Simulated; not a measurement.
# PLiS4O, r2SCAN: a self-consistent calculation at fixed positions

Program: an electronic-structure code (development build), plane waves with its own PAW datasets. The cell is a known structure type with other elements put in, at an estimated volume. It was generated, and needn't be a real material.

## Input

Lengths are in Å, energies in eV and positions fractional. Keys for the starting density, mixing and convergence are left out.

```yaml
crystal:
  lattice:
    - [0.0, 5.658216, 0.0]
    - [5.658216, 0.0, 0.0]
    - [2.829108, 2.829108, -4.395028]
  atoms:
    - { symbol: P, position: [0.75, 0.25, 0.5] }
    - { symbol: Li, position: [0.5, 0.5, 0.0] }
    - { symbol: S, position: [0.412, 0.9223, 0.7304] }
    - { symbol: S, position: [0.0777, 0.1424, 0.2696] }
    - { symbol: S, position: [0.8576, 0.3473, 0.7304] }
    - { symbol: S, position: [0.6527, 0.588, 0.2696] }
    - { symbol: O, position: [0.0, 0.0, 0.0] }
kpoints:
  mp_grid: { grid: [4, 4, 4], shift: [0.0, 0.0, 0.5] }
magnetization:
  spin_polarized: false
scf:
  occupations: { method: cold, width: 0.0266 }
  lower_state_search: "off"
hamiltonian:
  pseudopotentials: { kind: paw }
  xc: r2scan
basis:
  ecutwfc: 500
```

## Result

- Free energy: -5153.0248 eV per cell, -736.1464 eV per atom (its zero depends on the PAW datasets)
- Energy extrapolated to zero smearing: -5153.0249 eV per cell
- Valence electrons: 38
- k-points at the start of the run: 12
- Spin: not polarised

Electrons near each atom are the smooth valence density's integral over a sphere (radii in Å: P 1.39, Li 1.40, S 1.32, O 0.95). The spheres may overlap, only waves up to 11 Å⁻¹ are summed, and the values aren't ionic charges.

| Atom | Electrons |
|---|---|
| P 1 | 5.80 |
| Li 2 | 2.96 |
| S 3 | 5.35 |
| S 4 | 5.35 |
| S 5 | 5.35 |
| S 6 | 5.35 |
| O 7 | 5.29 |

Long-wave Fourier components of the smooth valence density, as its integral over the cell times exp(-iG·r), in electrons:

| h k l | d, Å | Re | Im |
|---|---|---|---|
| 0 1 0 | 4.758 | 3.33 | -5.71 |
| 0 1 1 | 4.758 | 3.33 | 5.71 |
| 1 0 0 | 4.758 | 3.33 | 5.71 |
| 1 0 1 | 4.758 | 3.33 | -5.71 |
| 0 0 1 | 4.395 | 2.33 | 0.00 |
| 1 1 1 | 4.001 | 3.89 | 0.00 |
| 1 -1 0 | 4.001 | 3.89 | 0.00 |
| 1 1 0 | 2.959 | 7.73 | -9.49 |
| 1 1 2 | 2.959 | 7.73 | 9.49 |
| 1 -1 1 | 2.959 | 7.73 | -9.49 |
| 1 -1 -1 | 2.959 | 7.73 | 9.49 |
| 0 2 1 | 2.829 | -1.08 | 0.00 |
| 2 0 1 | 2.829 | -1.08 | 0.00 |
| 0 1 2 | 2.602 | 1.90 | -0.14 |

This state isn't known to be the ground state.
